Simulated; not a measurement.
# Ir4As12, a composed functional: a self-consistent calculation at fixed positions

Program: an electronic-structure code (development build), plane waves with its own PAW datasets. The cell is disordered. It was generated, and needn't be a real material.

## Input

Lengths are in Å, energies in eV and positions fractional. Keys for the starting density, mixing and convergence are left out.

```yaml
crystal:
  lattice:
    - [6.5938, 0.302716, -0.959418]
    - [-0.456567, 6.632553, 0.719786]
    - [-0.82419, -0.359607, 7.086117]
  atoms:
    - { symbol: Ir, position: [0.21989, 0.070718, 0.011633] }
    - { symbol: Ir, position: [0.384567, 0.801491, 0.342735] }
    - { symbol: Ir, position: [0.504012, 0.338169, 0.380385] }
    - { symbol: Ir, position: [0.412116, 0.607454, 0.716994] }
    - { symbol: As, position: [0.117063, 0.486872, 0.390295] }
    - { symbol: As, position: [0.910621, 0.322403, 0.630059] }
    - { symbol: As, position: [0.111859, 0.100153, 0.357758] }
    - { symbol: As, position: [0.730909, 0.17582, 0.153893] }
    - { symbol: As, position: [0.784463, 0.660483, 0.42909] }
    - { symbol: As, position: [0.797962, 0.025833, 0.842815] }
    - { symbol: As, position: [0.056039, 0.801656, 0.728994] }
    - { symbol: As, position: [0.963933, 0.793751, 0.154815] }
    - { symbol: As, position: [0.225782, 0.485105, 0.009742] }
    - { symbol: As, position: [0.821733, 0.528738, 0.89736] }
    - { symbol: As, position: [0.349321, 0.20048, 0.690199] }
    - { symbol: As, position: [0.559992, 0.830364, 0.034836] }
kpoints:
  mp_grid: { grid: [3, 3, 3], shift: [0.0, 0.0, 0.5] }
magnetization:
  spin_polarized: false
scf:
  occupations: { method: fermi_dirac }
  lower_state_search: "off"
hamiltonian:
  pseudopotentials: { kind: paw }
  xc: { exchange: rpw86, correlation: pbe }
basis:
  ecutwfc: 420
```

## Result

- Free energy: -106702.2290 eV per cell, -6668.8893 eV per atom (its zero depends on the PAW datasets)
- Energy extrapolated to zero smearing: -106702.0437 eV per cell
- Valence electrons: 248
- k-points at the start of the run: 14
- Spin: not polarised

Electrons near each atom are the smooth valence density's integral over a sphere (radii in Å: Ir 1.40, As 1.40). The spheres may overlap, only waves up to 11 Å⁻¹ are summed, and the values aren't ionic charges.

| Atom | Electrons |
|---|---|
| Ir 1 | 15.76 |
| Ir 2 | 15.70 |
| Ir 3 | 15.64 |
| Ir 4 | 15.72 |
| As 5 | 14.13 |
| As 6 | 14.02 |
| As 7 | 14.10 |
| As 8 | 13.91 |
| As 9 | 14.04 |
| As 10 | 14.07 |
| As 11 | 13.97 |
| As 12 | 14.24 |
| As 13 | 13.87 |
| As 14 | 13.99 |
| As 15 | 13.90 |
| As 16 | 14.05 |

Long-wave Fourier components of the smooth valence density, as its integral over the cell times exp(-iG·r), in electrons:

| h k l | d, Å | Re | Im |
|---|---|---|---|
| 0 0 1 | 6.888 | 5.81 | -5.01 |
| 0 1 0 | 6.671 | -5.67 | 6.34 |
| 1 0 0 | 6.441 | 14.1 | -12.0 |
| 1 0 -1 | 5.457 | 4.99 | 5.20 |
| 0 1 1 | 4.934 | 27.4 | 2.06 |
| 1 -1 0 | 4.686 | 7.18 | -1.14 |
| 0 1 -1 | 4.662 | 20.4 | 19.2 |
| 1 1 0 | 4.584 | -2.13 | 1.15 |
| 1 -1 -1 | 4.362 | -0.91 | 7.20 |
| 1 0 1 | 4.197 | -1.18 | 13.1 |
| 1 1 -1 | 4.098 | -3.39 | 6.41 |
| 1 1 1 | 3.585 | -4.36 | 13.4 |
| 1 -1 1 | 3.520 | -4.93 | 13.9 |
| 0 0 2 | 3.444 | -3.85 | 18.1 |

This state isn't known to be the ground state.
